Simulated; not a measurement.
# Cl6SnCs2, PBE: a self-consistent calculation at fixed positions

Program: an electronic-structure code (development build), plane waves with its own PAW datasets. The cell is a known structure type with other elements put in, at an estimated volume. It was generated, and needn't be a real material.

## Input

Lengths are in Å, energies in eV and positions fractional. Keys for the starting density, mixing and convergence are left out.

```yaml
crystal:
  lattice:
    - [0.0, 5.109808, 5.109808]
    - [5.109808, 0.0, 5.109808]
    - [5.109808, 5.109808, 0.0]
  atoms:
    - { symbol: Cl, position: [0.74535, 0.25465, 0.25465] }
    - { symbol: Cl, position: [0.25465, 0.74535, 0.25465] }
    - { symbol: Cl, position: [0.25465, 0.74535, 0.74535] }
    - { symbol: Cl, position: [0.74535, 0.25465, 0.74535] }
    - { symbol: Cl, position: [0.25465, 0.25465, 0.74535] }
    - { symbol: Cl, position: [0.74535, 0.74535, 0.25465] }
    - { symbol: Sn, position: [0.5, 0.5, 0.5] }
    - { symbol: Cs, position: [0.25, 0.25, 0.25] }
    - { symbol: Cs, position: [0.75, 0.75, 0.75] }
kpoints:
  mp_grid: { grid: [3, 3, 3], shift: [0.0, 0.0, 0.0] }
magnetization:
  spin_polarized: false
scf:
  occupations: { method: fermi_dirac }
  lower_state_search: "off"
hamiltonian:
  pseudopotentials: { kind: paw }
  xc: pbe
basis:
  ecutwfc: 420
```

## Result

- Free energy: -23856.2376 eV per cell, -2650.6931 eV per atom (its zero depends on the PAW datasets)
- Energy extrapolated to zero smearing: -23856.2375 eV per cell
- Valence electrons: 74
- k-points at the start of the run: 4
- Spin: not polarised

Electrons near each atom are the smooth valence density's integral over a sphere (radii in Å: Cl 1.28, Sn 1.40, Cs 1.40). The spheres may overlap, only waves up to 11 Å⁻¹ are summed, and the values aren't ionic charges.

| Atom | Electrons |
|---|---|
| Cl 1 | 6.20 |
| Cl 2 | 6.20 |
| Cl 3 | 6.20 |
| Cl 4 | 6.20 |
| Cl 5 | 6.20 |
| Cl 6 | 6.20 |
| Sn 7 | 12.14 |
| Cs 8 | 6.69 |
| Cs 9 | 6.69 |

Long-wave Fourier components of the smooth valence density, as its integral over the cell times exp(-iG·r), in electrons:

| h k l | d, Å | Re | Im |
|---|---|---|---|
| 0 0 1 | 5.900 | -12.7 | 0.00 |
| 0 1 0 | 5.900 | -12.7 | 0.00 |
| 1 0 0 | 5.900 | -12.7 | 0.00 |
| 1 1 1 | 5.900 | -12.7 | 0.00 |
| 0 1 1 | 5.110 | 10.3 | 0.00 |
| 1 0 1 | 5.110 | 10.3 | 0.00 |
| 1 1 0 | 5.110 | 10.3 | 0.00 |
| 0 1 -1 | 3.613 | 8.57 | 0.00 |
| 1 0 -1 | 3.613 | 8.57 | 0.00 |
| 1 1 2 | 3.613 | 8.57 | 0.00 |
| 1 2 1 | 3.613 | 8.57 | 0.00 |
| 1 -1 0 | 3.613 | 8.57 | 0.00 |
| 2 1 1 | 3.613 | 8.57 | 0.00 |
| 0 1 2 | 3.081 | -7.97 | 0.00 |

This state isn't known to be the ground state.
